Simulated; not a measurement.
# Fe2F6Cs2, PBE +U: a self-consistent calculation at fixed positions

Program: an electronic-structure code (development build), plane waves with its own PAW datasets. The cell is a known structure type with other elements put in, at an estimated volume. It was generated, and needn't be a real material.

## Input

Lengths are in Å, energies in eV and positions fractional. Keys for the starting density, mixing and convergence are left out.

```yaml
crystal:
  lattice:
    - [4.25212239, 0.0, 0.0]
    - [0.0, 4.25212239, 0.0]
    - [0.0, 0.0, 8.50424478]
  atoms:
    - { symbol: Fe, position: [0.0, 0.0, 0.0], spin: 4.0 }
    - { symbol: Fe, position: [0.0, 0.0, 0.5], spin: 4.0 }
    - { symbol: F, position: [0.5, 0.0, 0.0] }
    - { symbol: F, position: [0.5, 0.0, 0.5] }
    - { symbol: F, position: [0.0, 0.5, 0.0] }
    - { symbol: F, position: [0.0, 0.5, 0.5] }
    - { symbol: F, position: [0.0, 0.0, 0.25] }
    - { symbol: F, position: [0.0, 0.0, 0.75] }
    - { symbol: Cs, position: [0.5, 0.5, 0.25] }
    - { symbol: Cs, position: [0.5, 0.5, 0.75] }
kpoints:
  mp_grid: { grid: [4, 4, 2], shift: [0.0, 0.0, 0.5] }
magnetization:
  spin_polarized: true
scf:
  occupations: { method: fermi_dirac }
  lower_state_search: full
hamiltonian:
  pseudopotentials: { kind: paw }
  xc: pbe
  hubbard:
    projectors: all-electron-ortho-atomic
    sites: [{ species: Fe, l: d, u_eff: 6.47 }]
basis:
  ecutwfc: 420
```

## Result

- Free energy: -25156.7307 eV per cell, -2515.6731 eV per atom (its zero depends on the PAW datasets)
- Energy extrapolated to zero smearing: -25156.7307 eV per cell
- Valence electrons: 92
- k-points at the start of the run: 16 (the crystal's symmetry wasn't imposed)
- Spin: collinear
- Total spin moment of the cell: about 0.0 μB

Electrons near each atom are the smooth valence density's integral over a sphere (radii in Å: Fe 1.40, F 0.96, Cs 1.40). The spheres may overlap, only waves up to 11 Å⁻¹ are summed, and the values aren't ionic charges. The spin moments are the program's own, from other spheres that don't overlap.

| Atom | Electrons | Spin moment, μB |
|---|---|---|
| Fe 1 | 15.10 | -3.53 |
| Fe 2 | 15.10 | 3.53 |
| F 3 | 6.72 | -0.04 |
| F 4 | 6.72 | 0.04 |
| F 5 | 6.72 | -0.04 |
| F 6 | 6.72 | 0.04 |
| F 7 | 6.72 | 0.00 |
| F 8 | 6.72 | 0.00 |
| Cs 9 | 6.75 | 0.00 |
| Cs 10 | 6.75 | 0.00 |

Long-wave Fourier components of the smooth valence density, as its integral over the cell times exp(-iG·r), in electrons:

| h k l | d, Å | Re | Im |
|---|---|---|---|
| 0 0 2 | 4.252 | 28.4 | 0.00 |
| 0 1 0 | 4.252 | 28.5 | 0.00 |
| 1 0 0 | 4.252 | 28.5 | 0.00 |
| 0 1 2 | 3.007 | 17.5 | 0.00 |
| 0 1 -2 | 3.007 | 17.5 | 0.00 |
| 1 0 2 | 3.007 | 17.5 | 0.00 |
| 1 0 -2 | 3.007 | 17.5 | 0.00 |
| 1 1 0 | 3.007 | 17.5 | 0.00 |
| 1 -1 0 | 3.007 | 17.5 | 0.00 |
| 1 1 1 | 2.835 | 0.17 | 0.00 |
| 1 1 -1 | 2.835 | 0.17 | 0.00 |
| 1 -1 1 | 2.835 | -0.17 | 0.00 |
| 1 -1 -1 | 2.835 | -0.17 | 0.00 |
| 1 1 2 | 2.455 | -12.6 | 0.00 |

This state isn't known to be the ground state.
